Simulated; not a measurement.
# S4Nb2Sn2, r2SCAN: a self-consistent calculation at fixed positions

Program: an electronic-structure code (development build), plane waves with its own PAW datasets. The cell is strained, with displaced atoms. It was generated, and needn't be a real material.

## Input

Lengths are in Å, energies in eV and positions fractional. Keys for the starting density, mixing and convergence are left out.

```yaml
crystal:
  lattice:
    - [3.416369, -0.006868, -0.002233]
    - [-1.714132, 2.928206, 0.000526]
    - [-0.01167, -0.003562, 17.58674]
  atoms:
    - { symbol: S, position: [0.011332, 0.025492, 0.158462] }
    - { symbol: S, position: [0.964997, 0.948973, 0.660035] }
    - { symbol: S, position: [0.993583, 0.068214, 0.340359] }
    - { symbol: S, position: [0.997616, 0.962445, 0.839629] }
    - { symbol: Nb, position: [0.37795, 0.666772, 0.239129] }
    - { symbol: Nb, position: [0.679192, 0.338784, 0.751234] }
    - { symbol: Sn, position: [0.037488, 0.989239, 0.990522] }
    - { symbol: Sn, position: [0.032048, 0.053106, 0.496824] }
kpoints:
  mp_grid: { grid: [6, 6, 1], shift: [0.0, 0.5, 0.0] }
magnetization:
  spin_polarized: false
scf:
  occupations: { method: fermi_dirac }
  lower_state_search: "off"
hamiltonian:
  pseudopotentials: { kind: paw }
  xc: r2scan
basis:
  ecutwfc: 500
```

## Result

- Free energy: -24834.5490 eV per cell, -3104.3186 eV per atom (its zero depends on the PAW datasets)
- Energy extrapolated to zero smearing: -24834.4988 eV per cell
- Valence electrons: 78
- k-points at the start of the run: 18
- Spin: not polarised

Electrons near each atom are the smooth valence density's integral over a sphere (radii in Å: S 1.32, Nb 1.40, Sn 1.40). The spheres may overlap, only waves up to 11 Å⁻¹ are summed, and the values aren't ionic charges.

| Atom | Electrons |
|---|---|
| S 1 | 5.60 |
| S 2 | 5.45 |
| S 3 | 5.36 |
| S 4 | 5.53 |
| Nb 5 | 11.40 |
| Nb 6 | 11.38 |
| Sn 7 | 12.06 |
| Sn 8 | 12.03 |

Long-wave Fourier components of the smooth valence density, as the integral over the cell of the density times exp(-iG·r), in electrons:

| h k l | d, Å | Re | Im |
|---|---|---|---|
| 0 0 1 | 17.587 | 0.97 | 0.61 |
| 0 0 2 | 8.793 | -7.13 | 0.57 |
| 0 0 3 | 5.862 | -2.52 | 0.93 |
| 0 0 4 | 4.397 | 28.2 | 5.39 |
| 0 0 5 | 3.517 | 2.52 | 2.33 |
| 1 -1 0 | 2.955 | 20.2 | 0.09 |
| 1 0 0 | 2.945 | 18.0 | -1.52 |
| 0 0 6 | 2.931 | 12.8 | 1.52 |
| 0 1 0 | 2.925 | 18.2 | -1.99 |
| 1 -1 -1 | 2.915 | -14.1 | -2.16 |
| 1 -1 1 | 2.914 | 13.5 | -5.07 |
| 1 0 -1 | 2.905 | 10.4 | -3.07 |
| 1 0 1 | 2.904 | -11.2 | 1.18 |
| 0 1 -1 | 2.885 | -8.24 | 3.47 |

This state isn't known to be the ground state.
